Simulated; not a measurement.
# LaAs, PBE: a self-consistent calculation at fixed positions

Program: an electronic-structure code (development build), plane waves with its own PAW datasets. The cell matches entry 1527913 of the Crystallography Open Database, at 1.027 times its volume per atom.

## Input

Lengths are in Å, energies in eV and positions fractional. Keys for the starting density, mixing and convergence are left out.

```yaml
crystal:
  lattice:
    - [0.0, 3.103057, 3.103057]
    - [3.103057, 0.0, 3.103057]
    - [3.103057, 3.103057, 0.0]
  atoms:
    - { symbol: La, position: [0.0, 0.0, 0.0] }
    - { symbol: As, position: [0.5, 0.5, 0.5] }
kpoints:
  mp_grid: { grid: [5, 5, 5], shift: [0.0, 0.0, 0.0] }
magnetization:
  spin_polarized: false
scf:
  occupations: { method: gaussian, width: 0.1023 }
  lower_state_search: "off"
hamiltonian:
  pseudopotentials: { kind: paw }
  xc: pbe
basis:
  ecutwfc: 420
```

## Result

- Free energy: -11109.3441 eV per cell, -5554.6721 eV per atom (its zero depends on the PAW datasets)
- Energy extrapolated to zero smearing: -11109.3423 eV per cell
- Valence electrons: 26
- k-points at the start of the run: 10
- Spin: not polarised

Electrons near each atom are the smooth valence density's integral over a sphere (radii in Å: La 1.40, As 1.40). The spheres may overlap, only waves up to 11 Å⁻¹ are summed, and the values aren't ionic charges.

| Atom | Electrons |
|---|---|
| La 1 | 8.17 |
| As 2 | 14.16 |

Long-wave Fourier components of the smooth valence density, as its integral over the cell times exp(-iG·r), in electrons:

| h k l | d, Å | Re | Im |
|---|---|---|---|
| 0 1 0 | 3.583 | -6.09 | 0.00 |
| 1 0 0 | 3.583 | -6.09 | 0.00 |
| 0 0 1 | 3.583 | -6.09 | 0.00 |
| 1 1 1 | 3.583 | -6.09 | 0.00 |
| 0 1 1 | 3.103 | 14.6 | 0.00 |
| 1 0 1 | 3.103 | 14.6 | 0.00 |
| 1 1 0 | 3.103 | 14.6 | 0.00 |
| 0 1 -1 | 2.194 | 9.75 | 0.00 |
| 1 0 -1 | 2.194 | 9.75 | 0.00 |
| 1 1 2 | 2.194 | 9.75 | 0.00 |
| 1 2 1 | 2.194 | 9.75 | 0.00 |
| 1 -1 0 | 2.194 | 9.75 | 0.00 |
| 2 1 1 | 2.194 | 9.75 | 0.00 |
| 0 1 2 | 1.871 | -5.48 | 0.00 |

This state isn't known to be the ground state.
